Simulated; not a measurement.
# SrCd, r2SCAN: a self-consistent calculation at fixed positions

Program: an electronic-structure code (development build), plane waves with its own PAW datasets. The cell is a known structure type with other elements put in, at an estimated volume. It was generated, and needn't be a real material.

## Input

Lengths are in Å, energies in eV and positions fractional. Keys for the starting density, mixing and convergence are left out.

```yaml
crystal:
  lattice:
    - [3.829307, 0.0, 0.0]
    - [0.0, 3.829307, 0.0]
    - [0.0, 0.0, 3.829307]
  atoms:
    - { symbol: Sr, position: [0.0, 0.0, 0.0] }
    - { symbol: Cd, position: [0.5, 0.5, 0.5] }
kpoints:
  mp_grid: { grid: [5, 5, 5], shift: [0.0, 0.0, 0.0] }
magnetization:
  spin_polarized: false
scf:
  occupations: { method: fermi_dirac }
  lower_state_search: "off"
hamiltonian:
  pseudopotentials: { kind: paw }
  xc: r2scan
basis:
  ecutwfc: 500
```

## Result

- Free energy: -11823.9025 eV per cell, -5911.9513 eV per atom (its zero depends on the PAW datasets)
- Energy extrapolated to zero smearing: -11823.8857 eV per cell
- Valence electrons: 30
- k-points at the start of the run: 10
- Spin: not polarised

Electrons near each atom are the smooth valence density's integral over a sphere (radii in Å: Sr 1.40, Cd 1.40). The spheres may overlap, only waves up to 11 Å⁻¹ are summed, and the values aren't ionic charges.

| Atom | Electrons |
|---|---|
| Sr 1 | 8.09 |
| Cd 2 | 18.82 |

Long-wave Fourier components of the smooth valence density, as its integral over the cell times exp(-iG·r), in electrons:

| h k l | d, Å | Re | Im |
|---|---|---|---|
| 0 0 1 | 3.829 | -9.62 | 0.00 |
| 0 1 0 | 3.829 | -9.62 | 0.00 |
| 1 0 0 | 3.829 | -9.62 | 0.00 |
| 0 1 1 | 2.708 | 16.5 | 0.00 |
| 0 1 -1 | 2.708 | 16.5 | 0.00 |
| 1 0 1 | 2.708 | 16.5 | 0.00 |
| 1 0 -1 | 2.708 | 16.5 | 0.00 |
| 1 1 0 | 2.708 | 16.5 | 0.00 |
| 1 -1 0 | 2.708 | 16.5 | 0.00 |
| 1 1 1 | 2.211 | -7.30 | 0.00 |
| 1 1 -1 | 2.211 | -7.30 | 0.00 |
| 1 -1 1 | 2.211 | -7.30 | 0.00 |
| 1 -1 -1 | 2.211 | -7.30 | 0.00 |
| 0 0 2 | 1.915 | 10.8 | 0.00 |

This state isn't known to be the ground state.
